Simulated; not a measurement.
# Ca2Al2F10, PBE: a self-consistent calculation at fixed positions

Program: an electronic-structure code (development build), plane waves with its own PAW datasets. The cell matches entry 1000300 of the Crystallography Open Database, at 0.971 times its volume per atom.

## Input

Lengths are in Å, energies in eV and positions fractional. Keys for the starting density, mixing and convergence are left out.

```yaml
crystal:
  lattice:
    - [4.313646, 3.12779, 0.0]
    - [4.313646, -3.12779, 0.0]
    - [3.080227, 0.0, -6.593551]
  atoms:
    - { symbol: Ca, position: [0.5424, 0.4576, 0.75] }
    - { symbol: Ca, position: [0.4576, 0.5424, 0.25] }
    - { symbol: Al, position: [0.0, 0.0, 0.0] }
    - { symbol: Al, position: [0.0, 0.0, 0.5] }
    - { symbol: F, position: [0.9422, 0.0578, 0.75] }
    - { symbol: F, position: [0.0578, 0.9422, 0.25] }
    - { symbol: F, position: [0.7283, 0.2945, 0.0263] }
    - { symbol: F, position: [0.7055, 0.2717, 0.4737] }
    - { symbol: F, position: [0.2717, 0.7055, 0.9737] }
    - { symbol: F, position: [0.2945, 0.7283, 0.5263] }
    - { symbol: F, position: [0.7611, 0.7967, 0.113] }
    - { symbol: F, position: [0.2033, 0.2389, 0.387] }
    - { symbol: F, position: [0.2389, 0.2033, 0.887] }
    - { symbol: F, position: [0.7967, 0.7611, 0.613] }
kpoints:
  mp_grid: { grid: [4, 4, 3], shift: [0.0, 0.0, 0.0] }
magnetization:
  spin_polarized: false
scf:
  occupations: { method: fermi_dirac }
  lower_state_search: "off"
hamiltonian:
  pseudopotentials: { kind: paw }
  xc: pbe
basis:
  ecutwfc: 420
```

## Result

- Free energy: -12816.3028 eV per cell, -915.4502 eV per atom (its zero depends on the PAW datasets)
- Energy extrapolated to zero smearing: -12816.3028 eV per cell
- Valence electrons: 96
- k-points at the start of the run: 17
- Spin: not polarised

Electrons near each atom are the smooth valence density's integral over a sphere (radii in Å: Ca 1.40, Al 1.40, F 0.96). The spheres may overlap, only waves up to 11 Å⁻¹ are summed, and the values aren't ionic charges.

| Atom | Electrons |
|---|---|
| Ca 1 | 8.61 |
| Ca 2 | 8.61 |
| Al 3 | 5.05 |
| Al 4 | 5.05 |
| F 5 | 6.82 |
| F 6 | 6.82 |
| F 7 | 6.80 |
| F 8 | 6.80 |
| F 9 | 6.80 |
| F 10 | 6.80 |
| F 11 | 6.80 |
| F 12 | 6.80 |
| F 13 | 6.80 |
| F 14 | 6.80 |

Long-wave Fourier components of the smooth valence density, as its integral over the cell times exp(-iG·r), in electrons:

| h k l | d, Å | Re | Im |
|---|---|---|---|
| 0 1 0 | 4.884 | -0.47 | 0.00 |
| 1 0 0 | 4.884 | -0.47 | 0.00 |
| 0 1 1 | 4.541 | 4.27 | 0.00 |
| 1 0 1 | 4.541 | -4.27 | 0.00 |
| 1 1 0 | 3.908 | 28.6 | 0.00 |
| 0 1 -1 | 3.506 | -3.08 | 0.00 |
| 1 0 -1 | 3.506 | 3.08 | 0.00 |
| 1 1 2 | 3.301 | 3.01 | 0.00 |
| 0 0 2 | 3.297 | 2.89 | 0.00 |
| 0 1 2 | 3.145 | 19.9 | 0.00 |
| 1 0 2 | 3.145 | 19.9 | 0.00 |
| 1 -1 0 | 3.128 | 20.8 | 0.00 |
| 1 -1 1 | 2.826 | 0.05 | 0.00 |
| 1 -1 -1 | 2.826 | -0.05 | 0.00 |

This state isn't known to be the ground state.
